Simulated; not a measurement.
# Cr4Te2O8, r2SCAN: a self-consistent calculation at fixed positions

Program: an electronic-structure code (development build), plane waves with its own PAW datasets. The cell is a known structure type with other elements put in, at an estimated volume. It was generated, and needn't be a real material.

## Input

Lengths are in Å, energies in eV and positions fractional. Keys for the starting density, mixing and convergence are left out.

```yaml
crystal:
  lattice:
    - [0.0, 4.35099399, 4.35099399]
    - [4.35099399, 0.0, 4.35099399]
    - [4.35099399, 4.35099399, 0.0]
  atoms:
    - { symbol: Cr, position: [0.625, 0.625, 0.625] }
    - { symbol: Cr, position: [0.125, 0.625, 0.625] }
    - { symbol: Cr, position: [0.625, 0.625, 0.125] }
    - { symbol: Cr, position: [0.625, 0.125, 0.625] }
    - { symbol: Te, position: [0.0, 0.0, 0.0] }
    - { symbol: Te, position: [0.25, 0.25, 0.25] }
    - { symbol: O, position: [0.3689, 0.3689, 0.3689] }
    - { symbol: O, position: [0.3567, 0.8811, 0.8811] }
    - { symbol: O, position: [0.3689, 0.3689, 0.8933] }
    - { symbol: O, position: [0.8811, 0.3567, 0.8811] }
    - { symbol: O, position: [0.8933, 0.3689, 0.3689] }
    - { symbol: O, position: [0.8811, 0.8811, 0.8811] }
    - { symbol: O, position: [0.3689, 0.8933, 0.3689] }
    - { symbol: O, position: [0.8811, 0.8811, 0.3567] }
kpoints:
  mp_grid: { grid: [4, 4, 4], shift: [0.0, 0.0, 0.0] }
magnetization:
  spin_polarized: false
scf:
  occupations: { method: gaussian, width: 0.0584 }
  lower_state_search: "off"
hamiltonian:
  pseudopotentials: { kind: paw }
  xc: r2scan
basis:
  ecutwfc: 500
```

## Result

- Free energy: -32051.4183 eV per cell, -2289.3870 eV per atom (its zero depends on the PAW datasets)
- Energy extrapolated to zero smearing: -32051.3971 eV per cell
- Valence electrons: 136
- k-points at the start of the run: 8
- Spin: not polarised

Electrons near each atom are the smooth valence density's integral over a sphere (radii in Å: Cr 1.40, Te 1.40, O 0.95). The spheres may overlap, only waves up to 11 Å⁻¹ are summed, and the values aren't ionic charges.

| Atom | Electrons |
|---|---|
| Cr 1 | 13.13 |
| Cr 2 | 13.13 |
| Cr 3 | 13.13 |
| Cr 4 | 13.13 |
| Te 5 | 15.90 |
| Te 6 | 15.90 |
| O 7 | 5.85 |
| O 8 | 5.85 |
| O 9 | 5.85 |
| O 10 | 5.85 |
| O 11 | 5.85 |
| O 12 | 5.85 |
| O 13 | 5.85 |
| O 14 | 5.85 |

Long-wave Fourier components of the smooth valence density, as its integral over the cell times exp(-iG·r), in electrons:

| h k l | d, Å | Re | Im |
|---|---|---|---|
| 0 0 1 | 5.024 | -2.40 | 2.40 |
| 0 1 0 | 5.024 | -2.40 | 2.40 |
| 1 0 0 | 5.024 | -2.40 | 2.40 |
| 1 1 1 | 5.024 | -2.40 | -2.40 |
| 0 1 -1 | 3.077 | 19.0 | 0.00 |
| 1 0 -1 | 3.077 | 19.0 | 0.00 |
| 1 1 2 | 3.077 | 19.0 | 0.00 |
| 1 2 1 | 3.077 | 19.0 | 0.00 |
| 1 -1 0 | 3.077 | 19.0 | 0.00 |
| 2 1 1 | 3.077 | 19.0 | 0.00 |
| 1 1 -1 | 2.624 | 20.7 | -20.7 |
| 1 2 0 | 2.624 | 20.7 | 20.7 |
| 2 1 0 | 2.624 | 20.7 | 20.7 |
| 2 2 1 | 2.624 | 20.7 | -20.7 |

This state isn't known to be the ground state.
